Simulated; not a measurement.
# MnBi2Te4, BLYP with spin-orbit coupling: a self-consistent calculation at fixed positions

Program: an electronic-structure code (development build), plane waves with its own PAW datasets. The cell matches entry 7210230 of the Crystallography Open Database, at 1.047 times its volume per atom.

## Input

Lengths are in Å, energies in eV and positions fractional. Keys for the starting density, mixing and convergence are left out.

```yaml
crystal:
  lattice:
    - [2.200062, 3.810614, 0.0]
    - [-2.200062, 3.810614, 0.0]
    - [0.0, -2.54041, 13.845784]
  atoms:
    - { symbol: Mn, position: [0.0, 0.0, 0.0], spin: 4.5, spin_axis: [-0.3284, 0.22278, -0.91789] }
    - { symbol: Bi, position: [0.4249, 0.4249, 0.2747] }
    - { symbol: Bi, position: [0.5751, 0.5751, 0.7253] }
    - { symbol: Te, position: [0.1333, 0.1333, 0.3999] }
    - { symbol: Te, position: [0.8667, 0.8667, 0.6001] }
    - { symbol: Te, position: [0.2944, 0.2944, 0.8832] }
    - { symbol: Te, position: [0.7056, 0.7056, 0.1168] }
kpoints:
  mp_grid: { grid: [5, 5, 2], shift: [0.5, 0.5, 0.5] }
magnetization:
  noncollinear: true
  spin_orbit: true
scf:
  occupations: { method: fermi_dirac, width: 0.0577 }
hamiltonian:
  pseudopotentials: { kind: paw_fr }
  xc: blyp
basis:
  ecutwfc: 420
```

## Result

- Free energy: -56842.7201 eV per cell, -8120.3886 eV per atom (its zero depends on the PAW datasets)
- Energy extrapolated to zero smearing: -56842.7173 eV per cell
- Valence electrons: 109
- k-points at the start of the run: 25
- Spin: spinor wavefunctions
- Total spin moment of the cell: about (0.0, -1.0, -4.8) μB

Electrons near each atom are the smooth valence density's integral over a sphere (radii in Å: Mn 1.40, Bi 1.40, Te 1.40). The spheres may overlap, only waves up to 11 Å⁻¹ are summed, and the values aren't ionic charges. The spin moments are the program's own, under a smooth weight round each atom that overlaps its neighbours', so an atom can show some of a neighbour's spin and they needn't add up to the total.

| Atom | Electrons | Spin moment (x, y, z), μB |
|---|---|---|
| Mn 1 | 13.77 | -0.01, -0.82, -3.86 |
| Bi 2 | 12.75 | 0.00, -0.01, -0.03 |
| Bi 3 | 12.75 | 0.00, -0.01, -0.03 |
| Te 4 | 14.06 | 0.00, -0.01, -0.04 |
| Te 5 | 14.06 | 0.00, -0.01, -0.04 |
| Te 6 | 14.12 | 0.00, -0.01, -0.03 |
| Te 7 | 14.12 | 0.00, -0.01, -0.03 |

Long-wave Fourier components of the smooth valence density, as its integral over the cell times exp(-iG·r), in electrons:

| h k l | d, Å | Re | Im |
|---|---|---|---|
| 0 0 1 | 13.846 | 8.17 | 0.00 |
| 0 0 2 | 6.923 | 0.77 | 0.00 |
| 0 0 3 | 4.615 | 15.4 | 0.00 |
| 0 1 0 | 3.795 | 3.09 | 0.00 |
| 1 0 0 | 3.795 | 3.09 | 0.00 |
| 1 1 -1 | 3.795 | 3.09 | 0.00 |
| 0 1 -1 | 3.748 | 1.64 | 0.00 |
| 1 0 -1 | 3.748 | 1.64 | 0.00 |
| 1 1 0 | 3.748 | 1.63 | 0.00 |
| 0 1 1 | 3.577 | -6.08 | 0.00 |
| 1 0 1 | 3.577 | -6.08 | 0.00 |
| 1 1 -2 | 3.577 | -6.08 | 0.00 |
| 0 1 -2 | 3.464 | -7.43 | 0.00 |
| 1 0 -2 | 3.464 | -7.43 | 0.00 |

This state isn't known to be the ground state.
